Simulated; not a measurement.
# Ag6K2Se4, r2SCAN: a self-consistent calculation at fixed positions

Program: an electronic-structure code (development build), plane waves with its own PAW datasets. The cell matches entry 8103421 of the Crystallography Open Database, at 1.022 times its volume per atom.

## Input

Lengths are in Å, energies in eV and positions fractional. Keys for the starting density, mixing and convergence are left out.

```yaml
crystal:
  lattice:
    - [0.0, 4.416401, 0.0]
    - [8.36638, -2.2082, 0.0]
    - [3.80566, 0.0, -7.960855]
  atoms:
    - { symbol: Ag, position: [0.68846, 0.37692, 0.55987] }
    - { symbol: Ag, position: [0.31154, 0.62308, 0.44013] }
    - { symbol: K, position: [0.13545, 0.2709, 0.9526] }
    - { symbol: K, position: [0.86455, 0.7291, 0.0474] }
    - { symbol: Ag, position: [0.59465, 0.1893, 0.35129] }
    - { symbol: Ag, position: [0.40535, 0.8107, 0.64871] }
    - { symbol: Se, position: [0.51514, 0.03028, 0.78714] }
    - { symbol: Se, position: [0.48486, 0.96972, 0.21286] }
    - { symbol: Se, position: [0.20383, 0.40766, 0.29386] }
    - { symbol: Se, position: [0.79617, 0.59234, 0.70614] }
    - { symbol: Ag, position: [0.05605, 0.1121, 0.60162] }
    - { symbol: Ag, position: [0.94395, 0.8879, 0.39838] }
kpoints:
  mp_grid: { grid: [4, 3, 3], shift: [0.5, 0.5, 0.0] }
magnetization:
  spin_polarized: false
scf:
  occupations: { method: fermi_dirac, width: 0.1135 }
  lower_state_search: "off"
hamiltonian:
  pseudopotentials: { kind: paw }
  xc: r2scan
basis:
  ecutwfc: 500
```

## Result

- Free energy: -70627.3023 eV per cell, -5885.6085 eV per atom (its zero depends on the PAW datasets)
- Energy extrapolated to zero smearing: -70627.2998 eV per cell
- Valence electrons: 196
- k-points at the start of the run: 18
- Spin: not polarised

Electrons near each atom are the smooth valence density's integral over a sphere (radii in Å: Ag 1.40, K 1.40, Se 1.40). The spheres may overlap, only waves up to 11 Å⁻¹ are summed, and the values aren't ionic charges.

| Atom | Electrons |
|---|---|
| Ag 1 | 18.03 |
| Ag 2 | 18.03 |
| K 3 | 7.81 |
| K 4 | 7.81 |
| Ag 5 | 18.02 |
| Ag 6 | 18.02 |
| Se 7 | 15.06 |
| Se 8 | 15.06 |
| Se 9 | 15.00 |
| Se 10 | 15.00 |
| Ag 11 | 18.05 |
| Ag 12 | 18.05 |

Long-wave Fourier components of the smooth valence density, as its integral over the cell times exp(-iG·r), in electrons:

| h k l | d, Å | Re | Im |
|---|---|---|---|
| 0 0 1 | 7.961 | -68.7 | 0.00 |
| 0 1 0 | 7.548 | 17.1 | 0.00 |
| 0 1 1 | 7.260 | -3.61 | 0.00 |
| 0 1 -1 | 4.579 | 13.9 | 0.00 |
| 0 1 2 | 4.387 | -7.86 | 0.00 |
| 1 0 0 | 4.239 | -18.2 | 0.00 |
| 1 -1 0 | 4.239 | -18.2 | 0.00 |
| 0 2 1 | 4.178 | 20.5 | 0.00 |
| 0 0 2 | 3.980 | -12.6 | 0.00 |
| 1 0 1 | 3.945 | -11.0 | 0.00 |
| 1 -1 -1 | 3.945 | -11.0 | 0.00 |
| 0 2 0 | 3.774 | 5.89 | 0.00 |
| 0 2 2 | 3.630 | -27.9 | 0.00 |
| 1 0 -1 | 3.567 | 15.4 | 0.00 |

This state isn't known to be the ground state.
